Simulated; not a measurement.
# Sb2Cl6, r2SCAN with spin-orbit coupling: a self-consistent calculation at fixed positions

Program: an electronic-structure code (development build), plane waves with its own PAW datasets. The cell is a known structure type with other elements put in, at an estimated volume. It was generated, and needn't be a real material.

## Input

Lengths are in Å, energies in eV and positions fractional. Keys for the starting density, mixing and convergence are left out.

```yaml
crystal:
  lattice:
    - [3.291019, 5.700211, 0.0]
    - [-3.291019, 5.700211, 0.0]
    - [0.0, -3.800141, 6.130332]
  atoms:
    - { symbol: Sb, position: [0.182, 0.182, 0.546] }
    - { symbol: Sb, position: [0.818, 0.818, 0.454] }
    - { symbol: Cl, position: [0.422, 0.0785, 0.2415] }
    - { symbol: Cl, position: [0.741, 0.422, 0.2415] }
    - { symbol: Cl, position: [0.0785, 0.741, 0.2415] }
    - { symbol: Cl, position: [0.578, 0.9215, 0.7585] }
    - { symbol: Cl, position: [0.259, 0.578, 0.7585] }
    - { symbol: Cl, position: [0.9215, 0.259, 0.7585] }
kpoints:
  mp_grid: { grid: [4, 4, 3], shift: [0.5, 0.5, 0.5] }
magnetization:
  noncollinear: true
  spin_orbit: true
scf:
  occupations: { method: fermi_dirac }
hamiltonian:
  pseudopotentials: { kind: paw_fr }
  xc: r2scan
basis:
  ecutwfc: 500
```

## Result

- Free energy: -19483.1463 eV per cell, -2435.3933 eV per atom (its zero depends on the PAW datasets)
- Energy extrapolated to zero smearing: -19483.1463 eV per cell
- Valence electrons: 72
- k-points at the start of the run: 24
- Spin: spinor wavefunctions, with every site's spin moment under 0.01 μB

Electrons near each atom are the smooth valence density's integral over a sphere (radii in Å: Sb 1.40, Cl 1.28). The spheres may overlap, only waves up to 11 Å⁻¹ are summed, and the values aren't ionic charges.

| Atom | Electrons |
|---|---|
| Sb 1 | 12.80 |
| Sb 2 | 12.80 |
| Cl 3 | 6.18 |
| Cl 4 | 6.18 |
| Cl 5 | 6.18 |
| Cl 6 | 6.18 |
| Cl 7 | 6.18 |
| Cl 8 | 6.18 |

Long-wave Fourier components of the smooth valence density, as the integral over the cell of the density times exp(-iG·r), in electrons:

| h k l | d, Å | Re | Im |
|---|---|---|---|
| 0 0 1 | 6.130 | -22.3 | 0.00 |
| 1 0 0 | 5.445 | 9.35 | 0.00 |
| 0 1 0 | 5.445 | 9.35 | 0.00 |
| 1 1 -1 | 5.445 | 9.35 | 0.00 |
| 1 0 -1 | 4.845 | -15.7 | 0.00 |
| 0 1 -1 | 4.845 | -15.7 | 0.00 |
| 1 1 0 | 4.845 | -15.7 | 0.00 |
| 1 0 1 | 3.579 | -2.28 | 0.00 |
| 1 1 -2 | 3.579 | -2.28 | 0.00 |
| 0 1 1 | 3.579 | -2.28 | 0.00 |
| 1 -1 0 | 3.291 | 6.98 | 0.00 |
| 2 1 -1 | 3.291 | 6.98 | 0.00 |
| 1 2 -1 | 3.291 | 6.98 | 0.00 |
| 1 0 -2 | 3.091 | 15.4 | 0.00 |

This state isn't known to be the ground state.
